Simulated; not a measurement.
# V2N2, PBE +U: a self-consistent calculation at fixed positions

Program: an electronic-structure code (development build), plane waves with its own PAW datasets. The cell is a known structure type with other elements put in, at an estimated volume. It was generated, and needn't be a real material.

## Input

Lengths are in Å, energies in eV and positions fractional. Keys for the starting density, mixing and convergence are left out.

```yaml
crystal:
  lattice:
    - [2.22864141, 2.22864141, 0.0]
    - [-2.22864141, 2.22864141, 0.0]
    - [0.0, 0.0, 4.45728282]
  atoms:
    - { symbol: V, position: [0.0, 0.0, 0.0], spin: 1.4 }
    - { symbol: V, position: [0.5, 0.5, 0.5], spin: -1.4 }
    - { symbol: "N", position: [0.5, 0.0, 0.25] }
    - { symbol: "N", position: [0.0, 0.5, 0.75] }
  symmetry: { detect: false, time_reversal: true }
kpoints:
  mp_grid: { grid: [6, 6, 4], shift: [0.0, 0.0, 0.5] }
magnetization:
  spin_polarized: true
scf:
  occupations: { method: fermi_dirac }
hamiltonian:
  pseudopotentials: { kind: paw }
  xc: pbe
  hubbard:
    projectors: all-electron-ortho-atomic
    sites: [{ species: V, l: d, u_eff: 5.64 }]
basis:
  ecutwfc: 420
```

## Result

- Free energy: -6586.7645 eV per cell, -1646.6911 eV per atom (its zero depends on the PAW datasets)
- Energy extrapolated to zero smearing: -6586.7594 eV per cell
- Valence electrons: 36
- k-points at the start of the run: 72
- Spin: collinear
- Total spin moment of the cell: about -4.0 μB

Electrons near each atom are the smooth valence density's integral over a sphere (radii in Å: V 1.40, N 1.02). The spheres may overlap, only waves up to 11 Å⁻¹ are summed, and the values aren't ionic charges. The spin moments are the program's own, from other spheres that don't overlap.

| Atom | Electrons | Spin moment, μB |
|---|---|---|
| V 1 | 13.06 | -1.62 |
| V 2 | 13.06 | -1.62 |
| N 3 | 5.16 | 0.25 |
| N 4 | 5.16 | 0.25 |

Long-wave Fourier components of the smooth valence density, as its integral over the cell times exp(-iG·r), in electrons:

| h k l | d, Å | Re | Im |
|---|---|---|---|
| 0 1 1 | 2.573 | 14.8 | -6.22 |
| 0 1 -1 | 2.573 | 14.8 | 6.22 |
| 1 0 1 | 2.573 | 14.8 | 6.22 |
| 1 0 -1 | 2.573 | 14.8 | -6.22 |
| 0 0 2 | 2.229 | 8.03 | 0.00 |
| 1 1 0 | 2.229 | 8.03 | 0.00 |
| 1 -1 0 | 2.229 | 8.03 | 0.00 |
| 0 2 0 | 1.576 | 10.6 | 0.00 |
| 1 1 2 | 1.576 | 10.6 | 0.00 |
| 1 1 -2 | 1.576 | 10.6 | 0.00 |
| 1 -1 2 | 1.576 | 10.6 | 0.00 |
| 1 -1 -2 | 1.576 | 10.6 | 0.00 |
| 2 0 0 | 1.576 | 10.6 | 0.00 |
| 0 1 3 | 1.344 | 6.02 | 1.38 |

This state isn't known to be the ground state.
